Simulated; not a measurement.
# Ge2DyRu2, PBE with spin-orbit coupling: a self-consistent calculation at fixed positions

Program: an electronic-structure code (development build), plane waves with its own PAW datasets. The cell is a known structure type with other elements put in, at an estimated volume. It was generated, and needn't be a real material.

## Input

Lengths are in Å, energies in eV and positions fractional. Keys for the starting density, mixing and convergence are left out.

```yaml
crystal:
  lattice:
    - [0.0, 4.271392, 0.0]
    - [4.271392, 0.0, 0.0]
    - [2.135696, 2.135696, -4.979618]
  atoms:
    - { symbol: Ge, position: [0.375, 0.375, 0.25] }
    - { symbol: Ge, position: [0.625, 0.625, 0.75] }
    - { symbol: Dy, position: [0.0, 0.0, 0.0], spin: 5, spin_axis: [0.0, 1.0, 0.0] }
    - { symbol: Ru, position: [0.75, 0.25, 0.5], spin: 2, spin_axis: [0.0, 1.0, 0.0] }
    - { symbol: Ru, position: [0.25, 0.75, 0.5], spin: 2, spin_axis: [0.0, 1.0, 0.0] }
kpoints:
  mp_grid: { grid: [5, 5, 4], shift: [0.0, 0.0, 0.0] }
magnetization:
  noncollinear: true
  spin_orbit: true
scf:
  occupations: { method: fermi_dirac, width: 0.0314 }
hamiltonian:
  pseudopotentials: { kind: paw_fr }
  xc: pbe
basis:
  ecutwfc: 420
```

## Result

- Free energy: -30971.0892 eV per cell, -6194.2178 eV per atom (its zero depends on the PAW datasets)
- Energy extrapolated to zero smearing: -30971.0738 eV per cell
- Valence electrons: 80
- k-points at the start of the run: 51
- Spin: spinor wavefunctions
- Total spin moment of the cell: about (2.6, 2.3, -3.1) μB

Electrons near each atom are the smooth valence density's integral over a sphere (radii in Å: Ge 1.40, Dy 1.40, Ru 1.40). The spheres may overlap, only waves up to 11 Å⁻¹ are summed, and the values aren't ionic charges. The spin moments are the program's own, under a smooth weight round each atom that overlaps its neighbours', so an atom can show some of a neighbour's spin and they needn't add up to the total.

| Atom | Electrons | Spin moment (x, y, z), μB |
|---|---|---|
| Ge 1 | 13.43 | 0.00, 0.00, 0.00 |
| Ge 2 | 13.43 | 0.00, 0.00, 0.00 |
| Dy 3 | 17.68 | 2.43, 2.20, -2.91 |
| Ru 4 | 15.31 | 0.02, 0.01, -0.02 |
| Ru 5 | 15.31 | 0.02, 0.01, -0.02 |

Long-wave Fourier components of the smooth valence density, as its integral over the cell times exp(-iG·r), in electrons:

| h k l | d, Å | Re | Im |
|---|---|---|---|
| 0 0 1 | 4.980 | -10.1 | 0.00 |
| 0 1 0 | 3.926 | -0.82 | 0.00 |
| 0 1 1 | 3.926 | -0.82 | 0.00 |
| 1 0 0 | 3.926 | -0.82 | 0.00 |
| 1 0 1 | 3.926 | -0.82 | 0.00 |
| 1 1 1 | 3.020 | 12.6 | 0.00 |
| 1 -1 0 | 3.020 | 12.6 | 0.00 |
| 0 1 2 | 2.621 | 23.9 | 0.00 |
| 0 1 -1 | 2.621 | 23.9 | 0.00 |
| 1 0 2 | 2.621 | 23.9 | 0.00 |
| 1 0 -1 | 2.621 | 23.9 | 0.00 |
| 1 1 0 | 2.582 | 27.7 | 0.00 |
| 1 1 2 | 2.582 | 27.7 | 0.00 |
| 1 -1 1 | 2.582 | 27.7 | 0.00 |

This state isn't known to be the ground state. An open f shell has many self-consistent states, and a run often ends in a higher one.
